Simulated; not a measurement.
# Na2, r2SCAN: a self-consistent calculation at fixed positions

Program: an electronic-structure code (development build), plane waves with its own PAW datasets. The system is an isolated atom, molecule or cluster in a periodic box.

## Input

Lengths are in Å, energies in eV and positions fractional. Keys for the starting density, mixing and convergence are left out.

```yaml
crystal:
  lattice:
    - [13.641313, 0.0, 0.0]
    - [0.0, 10.124542, 0.0]
    - [0.0, 0.0, 11.142014]
  atoms:
    - { symbol: Na, position: [0.928227, 0.16902, 0.844386] }
    - { symbol: Na, position: [0.092827, 0.088775, 0.660749] }
kpoints:
  mp_grid: { grid: [1, 1, 1], shift: [0.0, 0.0, 0.0] }
magnetization:
  spin_polarized: false
scf:
  occupations: { method: fermi_dirac }
  lower_state_search: "off"
hamiltonian:
  pseudopotentials: { kind: paw }
  xc: r2scan
basis:
  ecutwfc: 500
```

## Result

- Free energy: -2975.7026 eV per cell, -1487.8513 eV per atom (its zero depends on the PAW datasets)
- Energy extrapolated to zero smearing: -2975.7018 eV per cell
- Valence electrons: 18
- k-points at the start of the run: 1
- Spin: not polarised

Electrons near each atom are the smooth valence density's integral over a sphere (radii in Å: Na 1.40). The spheres may overlap, only waves up to 11 Å⁻¹ are summed, and the values aren't ionic charges.

| Atom | Electrons |
|---|---|
| Na 1 | 8.18 |
| Na 2 | 8.18 |

Long-wave Fourier components of the smooth valence density, as its integral over the cell times exp(-iG·r), in electrons:

| h k l | d, Å | Re | Im |
|---|---|---|---|
| 1 0 0 | 13.641 | 15.3 | -1.01 |
| 0 0 1 | 11.142 | 0.24 | 14.6 |
| 0 1 0 | 10.124 | 11.5 | -12.0 |
| 1 0 1 | 8.629 | 1.38 | 16.8 |
| 1 0 -1 | 8.629 | -0.41 | -8.12 |
| 1 1 0 | 8.130 | 10.4 | -12.4 |
| 1 -1 0 | 8.130 | 9.00 | 8.28 |
| 0 1 1 | 7.493 | 8.38 | 7.72 |
| 0 1 -1 | 7.493 | -11.2 | -11.0 |
| 2 0 0 | 6.821 | 8.57 | -1.14 |
| 1 1 1 | 6.567 | 12.1 | 9.72 |
| 1 1 -1 | 6.567 | -8.33 | -7.18 |
| 1 -1 1 | 6.567 | -10.6 | 11.9 |
| 1 -1 -1 | 6.567 | 2.77 | -2.92 |

This state isn't known to be the ground state.
